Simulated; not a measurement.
# Ag6Sb4, r2SCAN: a self-consistent calculation at fixed positions

Program: an electronic-structure code (development build), plane waves with its own PAW datasets. The cell is a known structure type with other elements put in, then strained and with its atoms displaced. It was generated, and needn't be a real material.

## Input

Lengths are in Å, energies in eV and positions fractional. Keys for the starting density, mixing and convergence are left out.

```yaml
crystal:
  lattice:
    - [6.716589, -0.030787, -0.24095]
    - [-0.030787, 6.713942, -0.108345]
    - [-0.24095, -0.108345, 6.44277]
  atoms:
    - { symbol: Ag, position: [0.032402, 0.496086, 0.503571] }
    - { symbol: Ag, position: [0.013037, 0.499947, 0.01033] }
    - { symbol: Ag, position: [0.494896, 0.005791, 0.509485] }
    - { symbol: Ag, position: [0.00607, 0.997314, 0.488324] }
    - { symbol: Ag, position: [0.489464, 0.001532, 0.994381] }
    - { symbol: Ag, position: [0.494085, 0.506555, 0.989818] }
    - { symbol: Sb, position: [0.265668, 0.255976, 0.253214] }
    - { symbol: Sb, position: [0.247633, 0.744149, 0.726904] }
    - { symbol: Sb, position: [0.748976, 0.747433, 0.26279] }
    - { symbol: Sb, position: [0.779598, 0.250002, 0.72457] }
kpoints:
  mp_grid: { grid: [3, 3, 3], shift: [0.5, 0.5, 0.5] }
magnetization:
  spin_polarized: false
scf:
  occupations: { method: fermi_dirac, width: 0.1444 }
  lower_state_search: "off"
hamiltonian:
  pseudopotentials: { kind: paw }
  xc: r2scan
basis:
  ecutwfc: 500
```

## Result

- Free energy: -71616.7087 eV per cell, -7161.6709 eV per atom (its zero depends on the PAW datasets)
- Energy extrapolated to zero smearing: -71616.4964 eV per cell
- Valence electrons: 174
- k-points at the start of the run: 14
- Spin: not polarised

Electrons near each atom are the smooth valence density's integral over a sphere (radii in Å: Ag 1.40, Sb 1.40). The spheres may overlap, only waves up to 11 Å⁻¹ are summed, and the values aren't ionic charges.

| Atom | Electrons |
|---|---|
| Ag 1 | 18.10 |
| Ag 2 | 17.97 |
| Ag 3 | 18.01 |
| Ag 4 | 18.04 |
| Ag 5 | 17.94 |
| Ag 6 | 17.95 |
| Sb 7 | 13.04 |
| Sb 8 | 13.12 |
| Sb 9 | 13.02 |
| Sb 10 | 13.01 |

Long-wave Fourier components of the smooth valence density, as its integral over the cell times exp(-iG·r), in electrons:

| h k l | d, Å | Re | Im |
|---|---|---|---|
| 0 1 0 | 6.711 | -1.19 | -0.21 |
| 1 0 0 | 6.703 | 0.88 | -8.08 |
| 0 0 1 | 6.427 | -5.27 | 0.48 |
| 1 0 -1 | 4.819 | -32.2 | 1.33 |
| 1 -1 0 | 4.769 | -31.1 | 4.60 |
| 0 1 -1 | 4.721 | -31.4 | 0.45 |
| 1 1 0 | 4.716 | -31.4 | 2.64 |
| 0 1 1 | 4.566 | -31.1 | 0.86 |
| 1 0 1 | 4.478 | -30.8 | -0.28 |
| 1 1 -1 | 3.947 | -4.93 | -43.1 |
| 1 -1 -1 | 3.883 | 4.73 | 42.2 |
| 1 -1 1 | 3.779 | -1.13 | -42.6 |
| 1 1 1 | 3.673 | 0.33 | 37.6 |
| 0 2 0 | 3.355 | 42.9 | -1.53 |

This state isn't known to be the ground state.
